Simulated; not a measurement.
# WTl3Al2F10, PBE: a self-consistent calculation at fixed positions

Program: an electronic-structure code (development build), plane waves with its own PAW datasets. The cell is a crystal's, with a point defect. It was generated, and needn't be a real material.

## Input

Lengths are in Å, energies in eV and positions fractional. Keys for the starting density, mixing and convergence are left out.

```yaml
crystal:
  lattice:
    - [5.061034, 4.173126, 0.002272]
    - [5.08983, -4.208282, -0.027795]
    - [0.018926, -0.027221, -7.508809]
  atoms:
    - { symbol: W, position: [0.48497, 0.075525, 0.983669] }
    - { symbol: Tl, position: [0.513026, 0.918815, 0.498935] }
    - { symbol: Tl, position: [0.110355, 0.483143, 0.001792] }
    - { symbol: Tl, position: [0.933434, 0.514359, 0.508234] }
    - { symbol: Al, position: [0.999285, 0.999531, 0.72965] }
    - { symbol: Al, position: [0.986104, 0.014777, 0.267478] }
    - { symbol: F, position: [0.236934, 0.768268, 0.737802] }
    - { symbol: F, position: [0.765605, 0.216149, 0.227059] }
    - { symbol: F, position: [0.795063, 0.231867, 0.762815] }
    - { symbol: F, position: [0.220051, 0.777894, 0.25757] }
    - { symbol: F, position: [0.035033, 0.04435, 0.001245] }
    - { symbol: F, position: [0.973751, 0.951273, 0.479772] }
    - { symbol: F, position: [0.194136, 0.16491, 0.708057] }
    - { symbol: F, position: [0.784952, 0.827396, 0.22281] }
    - { symbol: F, position: [0.184519, 0.20525, 0.289806] }
    - { symbol: F, position: [0.800476, 0.792335, 0.802584] }
kpoints:
  mp_grid: { grid: [3, 3, 3], shift: [0.5, 0.0, 0.0] }
magnetization:
  spin_polarized: false
scf:
  occupations: { method: fermi_dirac }
  lower_state_search: "off"
hamiltonian:
  pseudopotentials: { kind: paw }
  xc: pbe
basis:
  ecutwfc: 420
```

## Result

- Free energy: -53878.5608 eV per cell, -3367.4100 eV per atom (its zero depends on the PAW datasets)
- Energy extrapolated to zero smearing: -53878.3138 eV per cell
- Valence electrons: 129
- k-points at the start of the run: 14
- Spin: not polarised

Electrons near each atom are the smooth valence density's integral over a sphere (radii in Å: W 1.40, Tl 1.40, Al 1.40, F 0.96). The spheres may overlap, only waves up to 11 Å⁻¹ are summed, and the values aren't ionic charges.

| Atom | Electrons |
|---|---|
| W 1 | 11.67 |
| Tl 2 | 11.10 |
| Tl 3 | 11.09 |
| Tl 4 | 11.08 |
| Al 5 | 3.02 |
| Al 6 | 3.92 |
| F 7 | 6.67 |
| F 8 | 6.71 |
| F 9 | 6.69 |
| F 10 | 6.67 |
| F 11 | 6.71 |
| F 12 | 6.84 |
| F 13 | 6.71 |
| F 14 | 6.67 |
| F 15 | 6.67 |
| F 16 | 6.63 |

Long-wave Fourier components of the smooth valence density, as its integral over the cell times exp(-iG·r), in electrons:

| h k l | d, Å | Re | Im |
|---|---|---|---|
| 0 0 1 | 7.509 | 1.14 | 0.40 |
| 0 1 0 | 6.485 | 29.0 | 0.13 |
| 1 0 0 | 6.441 | 25.4 | -2.71 |
| 1 1 0 | 5.075 | -16.2 | 0.10 |
| 0 1 1 | 4.929 | 0.06 | -12.8 |
| 1 0 -1 | 4.894 | -3.28 | -5.32 |
| 0 1 -1 | 4.887 | 0.49 | -10.1 |
| 1 0 1 | 4.883 | -1.62 | -7.07 |
| 1 1 1 | 4.215 | 4.24 | 12.1 |
| 1 1 -1 | 4.195 | -3.23 | 15.0 |
| 1 -1 0 | 4.191 | -14.5 | 3.49 |
| 0 0 2 | 3.754 | -0.74 | 2.76 |
| 1 -1 -1 | 3.671 | -2.53 | 4.79 |
| 1 -1 1 | 3.648 | 3.46 | 0.59 |

This state isn't known to be the ground state.
